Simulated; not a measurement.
# Eu, PBE: a self-consistent calculation at fixed positions

Program: an electronic-structure code (development build), plane waves with its own PAW datasets. The system is an isolated atom, molecule or cluster in a periodic box.

## Input

Lengths are in Å, energies in eV and positions fractional. Keys for the starting density, mixing and convergence are left out.

```yaml
crystal:
  lattice:
    - [6.321157, 0.0, 0.0]
    - [0.0, 5.85111, 0.0]
    - [0.0, 0.0, 9.491582]
  atoms:
    - { symbol: Eu, position: [0.533423, 0.335231, 0.019914] }
kpoints:
  mp_grid: { grid: [1, 1, 1], shift: [0.0, 0.0, 0.0] }
magnetization:
  spin_polarized: false
scf:
  occupations: { method: fermi_dirac }
  lower_state_search: "off"
hamiltonian:
  pseudopotentials: { kind: paw }
  xc: pbe
basis:
  ecutwfc: 420
```

## Result

- Free energy: -8758.4033 eV per cell, -8758.4033 eV per atom (its zero depends on the PAW datasets)
- Energy extrapolated to zero smearing: -8757.9198 eV per cell
- Valence electrons: 17
- k-points at the start of the run: 1
- Spin: not polarised

Electrons near each atom are the smooth valence density's integral over a sphere (radii in Å: Eu 1.40). The spheres may overlap, only waves up to 11 Å⁻¹ are summed, and the values aren't ionic charges.

| Atom | Electrons |
|---|---|
| Eu 1 | 14.63 |

Long-wave Fourier components of the smooth valence density, as its integral over the cell times exp(-iG·r), in electrons:

| h k l | d, Å | Re | Im |
|---|---|---|---|
| 0 0 1 | 9.492 | 15.6 | -1.96 |
| 1 0 0 | 6.321 | -13.8 | 2.95 |
| 0 1 0 | 5.851 | -7.00 | -11.8 |
| 1 0 1 | 5.261 | -12.6 | 4.40 |
| 1 0 -1 | 5.261 | -13.3 | 1.13 |
| 0 1 1 | 4.981 | -7.99 | -10.3 |
| 0 1 -1 | 4.981 | -5.20 | -12.0 |
| 0 0 2 | 4.746 | 12.6 | -3.23 |
| 1 1 0 | 4.294 | 8.26 | 8.95 |
| 1 -1 0 | 4.294 | 3.89 | -11.5 |
| 1 1 1 | 3.912 | 8.91 | 7.51 |
| 1 1 -1 | 3.912 | 6.77 | 9.48 |
| 1 -1 1 | 3.912 | 2.32 | -11.4 |
| 1 -1 -1 | 3.912 | 5.07 | -10.5 |

This state isn't known to be the ground state.
